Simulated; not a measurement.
# F6FeNb, r2SCAN: a self-consistent calculation at fixed positions

Program: an electronic-structure code (development build), plane waves with its own PAW datasets. The cell is strained, with displaced atoms. It was generated, and needn't be a real material.

## Input

Lengths are in Å, energies in eV and positions fractional. Keys for the starting density, mixing and convergence are left out.

```yaml
crystal:
  lattice:
    - [2.830458, 4.812034, -0.062255]
    - [-2.604878, 4.681795, -0.036589]
    - [-0.097629, -3.214494, 4.756931]
  atoms:
    - { symbol: F, position: [0.355493, 0.171477, 0.251925] }
    - { symbol: F, position: [0.746922, 0.362836, 0.280445] }
    - { symbol: F, position: [0.175765, 0.72172, 0.269169] }
    - { symbol: F, position: [0.630217, 0.836414, 0.744282] }
    - { symbol: F, position: [0.266645, 0.647937, 0.748861] }
    - { symbol: F, position: [0.825704, 0.246119, 0.733692] }
    - { symbol: Fe, position: [0.993852, 0.993824, 0.996404] }
    - { symbol: Nb, position: [0.505663, 0.49896, 0.49836] }
kpoints:
  mp_grid: { grid: [4, 4, 4], shift: [0.0, 0.0, 0.0] }
magnetization:
  spin_polarized: true
scf:
  occupations: { method: fermi_dirac, width: 0.0114 }
hamiltonian:
  pseudopotentials: { kind: paw }
  xc: r2scan
basis:
  ecutwfc: 500
```

## Result

- Free energy: -13913.4246 eV per cell, -1739.1781 eV per atom (its zero depends on the PAW datasets)
- Energy extrapolated to zero smearing: -13913.4246 eV per cell
- Valence electrons: 71
- k-points at the start of the run: 36
- Spin: collinear
- Total spin moment of the cell: about 3.0 μB

Electrons near each atom are the smooth valence density's integral over a sphere (radii in Å: F 0.96, Fe 1.40, Nb 1.40). The spheres may overlap, only waves up to 11 Å⁻¹ are summed, and the values aren't ionic charges. The spin moments are the program's own, from other spheres that don't overlap.

| Atom | Electrons | Spin moment, μB |
|---|---|---|
| F 1 | 6.79 | 0.01 |
| F 2 | 6.78 | 0.00 |
| F 3 | 6.82 | 0.01 |
| F 4 | 6.80 | 0.01 |
| F 5 | 6.75 | 0.02 |
| F 6 | 6.79 | 0.02 |
| Fe 7 | 15.01 | 3.37 |
| Nb 8 | 12.27 | -0.36 |

Long-wave Fourier components of the smooth valence density, as its integral over the cell times exp(-iG·r), in electrons:

| h k l | d, Å | Re | Im |
|---|---|---|---|
| 0 0 1 | 4.723 | 1.12 | 0.37 |
| 1 0 0 | 4.532 | 0.87 | 0.43 |
| 1 1 -1 | 4.525 | 0.63 | 0.27 |
| 0 1 0 | 4.388 | 1.60 | 0.46 |
| 1 0 -1 | 4.015 | 28.8 | -0.45 |
| 1 1 0 | 3.904 | 29.2 | 0.74 |
| 0 1 -1 | 3.874 | 29.5 | -0.92 |
| 1 1 -2 | 2.866 | 10.6 | -1.95 |
| 1 0 1 | 2.828 | 9.94 | -1.22 |
| 0 1 1 | 2.807 | 10.8 | 2.83 |
| 2 1 -1 | 2.790 | 5.17 | 0.90 |
| 1 -1 0 | 2.715 | 2.92 | 1.08 |
| 1 2 -1 | 2.677 | 3.02 | -0.67 |
| 1 0 -2 | 2.462 | 7.16 | 0.64 |

This state isn't known to be the ground state.
